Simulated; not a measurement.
# H4P2O8Cs2, a composed functional: a self-consistent calculation at fixed positions

Program: an electronic-structure code (development build), plane waves with its own PAW datasets. The cell matches entry 1535907 of the Crystallography Open Database, at 1.045 times its volume per atom.

## Input

Lengths are in Å, energies in eV and positions fractional. Keys for the starting density, mixing and convergence are left out.

```yaml
crystal:
  lattice:
    - [8.02256486, 0.0, 0.0]
    - [0.0, 6.4659478, 0.0]
    - [-1.50895454, 0.0, 4.71964467]
  atoms:
    - { symbol: H, position: [0.361, 0.75, 0.22] }
    - { symbol: H, position: [0.639, 0.25, 0.78] }
    - { symbol: P, position: [0.23901, 0.763, 0.5288] }
    - { symbol: P, position: [0.76099, 0.263, 0.4712] }
    - { symbol: H, position: [0.0, 0.5, 0.5] }
    - { symbol: H, position: [0.0, 0.0, 0.5] }
    - { symbol: O, position: [0.3237, 0.7556, 0.8463] }
    - { symbol: O, position: [0.6763, 0.2556, 0.1537] }
    - { symbol: O, position: [0.3942, 0.753, 0.3894] }
    - { symbol: O, position: [0.6058, 0.253, 0.6106] }
    - { symbol: Cs, position: [0.26471, 0.25, 0.03156] }
    - { symbol: Cs, position: [0.73529, 0.75, 0.96844] }
    - { symbol: O, position: [0.124, 0.942, 0.4007] }
    - { symbol: O, position: [0.876, 0.442, 0.5993] }
    - { symbol: O, position: [0.136, 0.546, 0.433] }
    - { symbol: O, position: [0.864, 0.046, 0.567] }
kpoints:
  mp_grid: { grid: [3, 3, 4], shift: [0.5, 0.0, 0.5] }
magnetization:
  spin_polarized: false
scf:
  occupations: { method: gaussian, width: 0.2369 }
  lower_state_search: "off"
hamiltonian:
  pseudopotentials: { kind: paw }
  xc: { exchange: b88, correlation: lyp }
basis:
  ecutwfc: 420
```

## Result

- Free energy: -17522.6606 eV per cell, -1095.1663 eV per atom (its zero depends on the PAW datasets)
- Energy extrapolated to zero smearing: -17522.6606 eV per cell
- Valence electrons: 80
- k-points at the start of the run: 12
- Spin: not polarised

Electrons near each atom are the smooth valence density's integral over a sphere (radii in Å: H 0.66, P 1.39, O 0.95, Cs 1.40). The spheres may overlap, only waves up to 11 Å⁻¹ are summed, and the values aren't ionic charges.

| Atom | Electrons |
|---|---|
| H 1 | 1.62 |
| H 2 | 1.62 |
| P 3 | 9.42 |
| P 4 | 9.42 |
| H 5 | 0.68 |
| H 6 | 0.68 |
| O 7 | 5.89 |
| O 8 | 5.89 |
| O 9 | 6.18 |
| O 10 | 6.18 |
| Cs 11 | 6.68 |
| Cs 12 | 6.68 |
| O 13 | 5.96 |
| O 14 | 5.96 |
| O 15 | 5.84 |
| O 16 | 5.84 |

Long-wave Fourier components of the smooth valence density, as its integral over the cell times exp(-iG·r), in electrons:

| h k l | d, Å | Re | Im |
|---|---|---|---|
| 1 0 0 | 7.641 | 1.35 | 0.00 |
| 1 1 0 | 4.936 | 17.5 | -0.17 |
| 1 -1 0 | 4.936 | -17.5 | -0.17 |
| 0 0 1 | 4.720 | -16.9 | 0.00 |
| 1 0 -1 | 4.707 | -5.76 | 0.00 |
| 2 0 0 | 3.821 | -17.3 | 0.00 |
| 0 1 1 | 3.812 | -0.02 | -1.33 |
| 0 1 -1 | 3.812 | 0.02 | 1.33 |
| 1 1 -1 | 3.806 | -16.8 | 0.26 |
| 1 -1 -1 | 3.806 | 16.8 | 0.26 |
| 1 0 1 | 3.560 | -15.8 | 0.00 |
| 2 0 -1 | 3.544 | -0.24 | 0.00 |
| 2 1 0 | 3.289 | -10.1 | 0.58 |
| 2 -1 0 | 3.289 | 10.1 | 0.58 |

This state isn't known to be the ground state.
